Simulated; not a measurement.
# TlLa, r2SCAN: a self-consistent calculation at fixed positions

Program: an electronic-structure code (development build), plane waves with its own PAW datasets. The cell is a known structure type with other elements put in, at an estimated volume. It was generated, and needn't be a real material.

## Input

Lengths are in Å, energies in eV and positions fractional. Keys for the starting density, mixing and convergence are left out.

```yaml
crystal:
  lattice:
    - [4.25865, 0.0, 0.0]
    - [0.0, 4.25865, 0.0]
    - [0.0, 0.0, 4.25865]
  atoms:
    - { symbol: Tl, position: [0.0, 0.0, 0.0] }
    - { symbol: La, position: [0.5, 0.5, 0.5] }
kpoints:
  mp_grid: { grid: [4, 4, 4], shift: [0.0, 0.0, 0.0] }
magnetization:
  spin_polarized: false
scf:
  occupations: { method: fermi_dirac }
  lower_state_search: "off"
hamiltonian:
  pseudopotentials: { kind: paw }
  xc: r2scan
basis:
  ecutwfc: 500
```

## Result

- Free energy: -17723.9986 eV per cell, -8861.9993 eV per atom (its zero depends on the PAW datasets)
- Energy extrapolated to zero smearing: -17723.9614 eV per cell
- Valence electrons: 24
- k-points at the start of the run: 10
- Spin: not polarised

Electrons near each atom are the smooth valence density's integral over a sphere (radii in Å: Tl 1.40, La 1.40). The spheres may overlap, only waves up to 11 Å⁻¹ are summed, and the values aren't ionic charges.

| Atom | Electrons |
|---|---|
| Tl 1 | 11.28 |
| La 2 | 8.05 |

Long-wave Fourier components of the smooth valence density, as its integral over the cell times exp(-iG·r), in electrons:

| h k l | d, Å | Re | Im |
|---|---|---|---|
| 0 0 1 | 4.259 | 3.18 | 0.00 |
| 0 1 0 | 4.259 | 3.18 | 0.00 |
| 1 0 0 | 4.259 | 3.18 | 0.00 |
| 0 1 1 | 3.011 | 10.8 | 0.00 |
| 0 1 -1 | 3.011 | 10.8 | 0.00 |
| 1 0 1 | 3.011 | 10.8 | 0.00 |
| 1 0 -1 | 3.011 | 10.8 | 0.00 |
| 1 1 0 | 3.011 | 10.8 | 0.00 |
| 1 -1 0 | 3.011 | 10.8 | 0.00 |
| 1 1 1 | 2.459 | 2.53 | 0.00 |
| 1 1 -1 | 2.459 | 2.53 | 0.00 |
| 1 -1 1 | 2.459 | 2.53 | 0.00 |
| 1 -1 -1 | 2.459 | 2.53 | 0.00 |
| 0 0 2 | 2.129 | 6.06 | 0.00 |

This state isn't known to be the ground state.
